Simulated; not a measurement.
# Bi2Cd2Cl2S4, BLYP: a self-consistent calculation at fixed positions

Program: an electronic-structure code (development build), plane waves with its own PAW datasets. The cell is a known structure type with other elements put in, at an estimated volume. It was generated, and needn't be a real material.

## Input

Lengths are in Å, energies in eV and positions fractional. Keys for the starting density, mixing and convergence are left out.

```yaml
crystal:
  lattice:
    - [0.0, 3.988498, 0.0]
    - [6.450492, -1.994249, 0.0]
    - [0.177922, 0.0, -9.526198]
  atoms:
    - { symbol: Bi, position: [0.28313, 0.56626, 0.30409] }
    - { symbol: Bi, position: [0.71687, 0.43374, 0.69591] }
    - { symbol: Cd, position: [0.0, 0.0, 0.5] }
    - { symbol: Cd, position: [0.0, 0.0, 0.0] }
    - { symbol: Cl, position: [0.63792, 0.27584, 0.0724] }
    - { symbol: Cl, position: [0.36208, 0.72416, 0.9276] }
    - { symbol: S, position: [0.9196, 0.8392, 0.2559] }
    - { symbol: S, position: [0.0804, 0.1608, 0.7441] }
    - { symbol: S, position: [0.3567, 0.7134, 0.5534] }
    - { symbol: S, position: [0.6433, 0.2866, 0.4466] }
kpoints:
  mp_grid: { grid: [5, 3, 2], shift: [0.0, 0.5, 0.5] }
magnetization:
  spin_polarized: false
scf:
  occupations: { method: fermi_dirac, width: 0.0776 }
  lower_state_search: "off"
hamiltonian:
  pseudopotentials: { kind: paw }
  xc: blyp
basis:
  ecutwfc: 420
```

## Result

- Free energy: -47192.4409 eV per cell, -4719.2441 eV per atom (its zero depends on the PAW datasets)
- Energy extrapolated to zero smearing: -47192.4409 eV per cell
- Valence electrons: 108
- k-points at the start of the run: 15
- Spin: not polarised

Electrons near each atom are the smooth valence density's integral over a sphere (radii in Å: Bi 1.40, Cd 1.40, Cl 1.28, S 1.32). The spheres may overlap, only waves up to 11 Å⁻¹ are summed, and the values aren't ionic charges.

| Atom | Electrons |
|---|---|
| Bi 1 | 12.68 |
| Bi 2 | 12.68 |
| Cd 3 | 18.70 |
| Cd 4 | 18.56 |
| Cl 5 | 6.18 |
| Cl 6 | 6.18 |
| S 7 | 5.35 |
| S 8 | 5.35 |
| S 9 | 5.34 |
| S 10 | 5.34 |

Long-wave Fourier components of the smooth valence density, as its integral over the cell times exp(-iG·r), in electrons:

| h k l | d, Å | Re | Im |
|---|---|---|---|
| 0 0 1 | 9.526 | -8.25 | 0.00 |
| 0 1 0 | 6.449 | 14.1 | 0.00 |
| 0 1 1 | 5.388 | 16.2 | 0.00 |
| 0 1 -1 | 5.295 | -1.59 | 0.00 |
| 0 0 2 | 4.763 | 20.9 | 0.00 |
| 0 1 2 | 3.866 | 30.2 | 0.00 |
| 1 0 0 | 3.811 | 22.5 | 0.00 |
| 1 -1 0 | 3.811 | 22.5 | 0.00 |
| 0 1 -2 | 3.798 | 46.3 | 0.00 |
| 1 0 1 | 3.545 | -9.01 | 0.00 |
| 1 -1 -1 | 3.545 | -9.01 | 0.00 |
| 1 0 -1 | 3.531 | 8.84 | 0.00 |
| 1 -1 1 | 3.531 | 8.84 | 0.00 |
| 0 2 0 | 3.225 | 24.1 | 0.00 |

This state isn't known to be the ground state.
